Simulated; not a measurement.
# Tl2HgAgF4, a composed functional: a self-consistent calculation at fixed positions

Program: an electronic-structure code (development build), plane waves with its own PAW datasets. The cell is a known structure type with other elements put in, at an estimated volume. It was generated, and needn't be a real material.

## Input

Lengths are in Å, energies in eV and positions fractional. Keys for the starting density, mixing and convergence are left out.

```yaml
crystal:
  lattice:
    - [-3.581191, 3.581191, 3.05235]
    - [3.581191, -3.581191, 3.05235]
    - [3.581191, 3.581191, -3.05235]
  atoms:
    - { symbol: Tl, position: [0.5, 0.0, 0.5] }
    - { symbol: Tl, position: [0.0, 0.5, 0.5] }
    - { symbol: Hg, position: [0.5, 0.5, 0.0] }
    - { symbol: Ag, position: [0.0, 0.0, 0.0] }
    - { symbol: F, position: [0.42321, 0.42321, 0.36514] }
    - { symbol: F, position: [0.57679, 0.94193, 0.0] }
    - { symbol: F, position: [0.05807, 0.05807, 0.63486] }
    - { symbol: F, position: [0.94193, 0.57679, 0.0] }
kpoints:
  mp_grid: { grid: [2, 2, 2], shift: [0, 0, 0] }
magnetization:
  spin_polarized: false
scf:
  occupations: { method: gaussian, width: 0.1161 }
hamiltonian:
  pseudopotentials: { kind: paw }
  xc:
    exchange: pbe
    correlation: pbe
    exx: { coeff: 0.296, omega: 0.269 }
basis:
  ecutwfc: 420
```

## Result

The hybrid ran on the mesh above. Its free energy and density were then corrected to a 4×4×4 mesh, by adding the change that a PBE run showed between the two meshes.

- Free energy: -47538.3516 eV per cell, -5942.2940 eV per atom (its zero depends on the PAW datasets)
- Valence electrons: 93
- k-points at the start of the run: 4
- Spin: not polarised

Electrons near each atom are the smooth valence density's integral over a sphere (radii in Å: Tl 1.40, Hg 1.40, Ag 1.40, F 0.96). The spheres may overlap, only waves up to 11 Å⁻¹ are summed, and the values aren't ionic charges.

| Atom | Electrons |
|---|---|
| Tl 1 | 11.11 |
| Tl 2 | 11.11 |
| Hg 3 | 18.36 |
| Ag 4 | 17.88 |
| F 5 | 6.67 |
| F 6 | 6.67 |
| F 7 | 6.67 |
| F 8 | 6.67 |

Long-wave Fourier components of the smooth valence density, as its integral over the cell times exp(-iG·r), in electrons:

| h k l | d, Å | Re | Im |
|---|---|---|---|
| 0 0 1 | 5.065 | 17.2 | 0.00 |
| 1 -1 0 | 5.065 | 17.2 | 0.00 |
| 0 1 0 | 4.646 | 0.32 | 0.00 |
| 0 1 -1 | 4.646 | 0.32 | 0.00 |
| 1 0 0 | 4.646 | 0.32 | 0.00 |
| 1 0 -1 | 4.646 | 0.32 | 0.00 |
| 1 -1 -1 | 3.581 | 28.6 | 0.00 |
| 1 -1 1 | 3.581 | 28.6 | 0.00 |
| 1 1 -1 | 3.052 | 17.4 | 0.00 |
| 1 0 -2 | 2.836 | -0.07 | 14.6 |
| 1 -2 0 | 2.836 | -0.07 | 14.6 |
| 1 -2 1 | 2.836 | -0.07 | 14.6 |
| 2 -1 0 | 2.836 | -0.07 | -14.6 |
| 2 -1 -1 | 2.836 | -0.07 | -14.6 |

This state isn't known to be the ground state.
